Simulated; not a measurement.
# Si2O6Li4, PBE: a self-consistent calculation at fixed positions

Program: an electronic-structure code (development build), plane waves with its own PAW datasets. The cell is a crystal's, with a point defect. It was generated, and needn't be a real material.

## Input

Lengths are in Å, energies in eV and positions fractional. Keys for the starting density, mixing and convergence are left out.

```yaml
crystal:
  lattice:
    - [0.137391, 5.560902, -0.025542]
    - [4.58843, -2.661268, -0.016117]
    - [0.028858, 0.022133, -4.829137]
  atoms:
    - { symbol: Si, position: [0.461874, 0.288777, 0.539503] }
    - { symbol: O, position: [0.535804, 0.711033, 0.046115] }
    - { symbol: O, position: [0.181413, 0.719172, 0.549515] }
    - { symbol: O, position: [0.822936, 0.276738, 0.046332] }
    - { symbol: O, position: [0.101468, 0.005995, 0.145147] }
    - { symbol: O, position: [0.903744, 0.99222, 0.646726] }
    - { symbol: Li, position: [0.483522, 0.329224, 0.002468] }
    - { symbol: Li, position: [0.522273, 0.692628, 0.487133] }
    - { symbol: Li, position: [0.159031, 0.672449, 0.996379] }
    - { symbol: Li, position: [0.831565, 0.316979, 0.503475] }
    - { symbol: Si, position: [0.155161, 0.99611, 0.467332] }
    - { symbol: O, position: [0.837593, 0.999885, 0.965461] }
kpoints:
  mp_grid: { grid: [4, 4, 4], shift: [0.0, 0.5, 0.5] }
magnetization:
  spin_polarized: false
scf:
  occupations: { method: fermi_dirac }
  lower_state_search: "off"
hamiltonian:
  pseudopotentials: { kind: paw }
  xc: pbe
basis:
  ecutwfc: 420
```

## Result

- Free energy: -5481.5977 eV per cell, -456.7998 eV per atom (its zero depends on the PAW datasets)
- Energy extrapolated to zero smearing: -5481.5258 eV per cell
- Valence electrons: 56
- k-points at the start of the run: 32
- Spin: not polarised

Electrons near each atom are the smooth valence density's integral over a sphere (radii in Å: Si 1.40, O 0.95, Li 1.40). The spheres may overlap, only waves up to 11 Å⁻¹ are summed, and the values aren't ionic charges.

| Atom | Electrons |
|---|---|
| Si 1 | 4.06 |
| O 2 | 5.50 |
| O 3 | 5.80 |
| O 4 | 5.53 |
| O 5 | 5.79 |
| O 6 | 5.81 |
| Li 7 | 3.48 |
| Li 8 | 3.40 |
| Li 9 | 3.12 |
| Li 10 | 3.33 |
| Si 11 | 7.45 |
| O 12 | 5.45 |

Long-wave Fourier components of the smooth valence density, as the integral over the cell of the density times exp(-iG·r), in electrons:

| h k l | d, Å | Re | Im |
|---|---|---|---|
| 1 0 0 | 4.879 | 7.32 | 2.79 |
| 0 0 1 | 4.829 | 5.34 | -0.28 |
| 1 -1 0 | 4.668 | 3.81 | 5.06 |
| 0 1 0 | 4.652 | 10.1 | 3.02 |
| 1 0 1 | 3.456 | -3.90 | 8.96 |
| 1 0 -1 | 3.409 | 1.09 | 5.50 |
| 0 1 1 | 3.370 | 0.59 | -2.50 |
| 1 -1 1 | 3.358 | 0.36 | 5.36 |
| 1 -1 -1 | 3.354 | 5.83 | 5.96 |
| 0 1 -1 | 3.331 | 3.27 | -4.16 |
| 2 -1 0 | 2.778 | -12.2 | 0.21 |
| 1 1 0 | 2.768 | 18.9 | -1.04 |
| 1 -2 0 | 2.652 | 15.7 | 0.57 |
| 2 0 0 | 2.439 | 1.21 | 0.88 |

This state isn't known to be the ground state.
